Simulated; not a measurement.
# BaMn2O3, PBE with spin-orbit coupling: a self-consistent calculation at fixed positions

Program: an electronic-structure code (development build), plane waves with its own PAW datasets. The cell is strained, with displaced atoms. It was generated, and needn't be a real material.

## Input

Lengths are in Å, energies in eV and positions fractional. Keys for the starting density, mixing and convergence are left out.

```yaml
crystal:
  lattice:
    - [0.012074, 0.002917, 3.513565]
    - [0.019867, -4.293634, -0.003601]
    - [5.372359, 2.120515, -1.736342]
  atoms:
    - { symbol: Ba, position: [0.453778, 0.992889, 0.00811] }
    - { symbol: Mn, position: [0.16924, 0.697331, 0.38366], spin: 4.5, spin_axis: [0.89078, 0.3516, -0.2879] }
    - { symbol: Mn, position: [0.828133, 0.333499, 0.627317], spin: -4.5, spin_axis: [0.89078, 0.3516, -0.2879] }
    - { symbol: O, position: [0.203268, 0.219423, 0.412914] }
    - { symbol: O, position: [0.759291, 0.791795, 0.617664] }
    - { symbol: O, position: [0.987326, 0.510979, 0.007602] }
kpoints:
  mp_grid: { grid: [5, 5, 4], shift: [0.0, 0.0, 0.5] }
magnetization:
  noncollinear: true
  spin_orbit: true
scf:
  occupations: { method: fermi_dirac }
hamiltonian:
  pseudopotentials: { kind: paw_fr }
  xc: pbe
basis:
  ecutwfc: 420
```

## Result

- Free energy: -15457.4532 eV per cell, -2576.2422 eV per atom (its zero depends on the PAW datasets)
- Energy extrapolated to zero smearing: -15457.4452 eV per cell
- Valence electrons: 58
- k-points at the start of the run: 100
- Spin: spinor wavefunctions
- Total spin moment of the cell: about (0.0, 0.0, 0.0) μB

Electrons near each atom are the smooth valence density's integral over a sphere (radii in Å: Ba 1.40, Mn 1.40, O 0.95). The spheres may overlap, only waves up to 11 Å⁻¹ are summed, and the values aren't ionic charges. The spin moments are the program's own, under a smooth weight round each atom that overlaps its neighbours', so an atom can show some of a neighbour's spin and they needn't add up to the total.

| Atom | Electrons | Spin moment (x, y, z), μB |
|---|---|---|
| Ba 1 | 7.47 | 0.00, 0.00, 0.00 |
| Mn 2 | 14.41 | 0.02, 3.92, -0.07 |
| Mn 3 | 14.52 | -0.03, -3.90, 0.08 |
| O 4 | 5.69 | 0.00, -0.08, 0.00 |
| O 5 | 5.69 | 0.00, -0.01, 0.00 |
| O 6 | 5.67 | 0.00, 0.02, 0.00 |

Long-wave Fourier components of the smooth valence density, as its integral over the cell times exp(-iG·r), in electrons:

| h k l | d, Å | Re | Im |
|---|---|---|---|
| 0 0 1 | 5.388 | -15.2 | 0.89 |
| 0 1 0 | 4.001 | -7.41 | 1.47 |
| 0 1 -1 | 3.976 | -3.65 | 1.35 |
| 1 0 0 | 3.347 | 13.1 | -0.52 |
| 1 0 -1 | 3.334 | 10.9 | 0.40 |
| 0 1 1 | 2.768 | 10.3 | -1.07 |
| 0 1 -2 | 2.743 | 8.72 | -1.35 |
| 1 -1 0 | 2.721 | -17.9 | -2.06 |
| 1 1 -1 | 2.717 | -18.0 | 1.21 |
| 0 0 2 | 2.694 | 10.0 | -1.19 |
| 1 0 1 | 2.520 | -21.7 | -0.09 |
| 1 0 -2 | 2.503 | -20.7 | -3.54 |
| 1 1 0 | 2.437 | -2.07 | -2.27 |
| 1 -1 -1 | 2.430 | 2.27 | -0.88 |

This state isn't known to be the ground state.
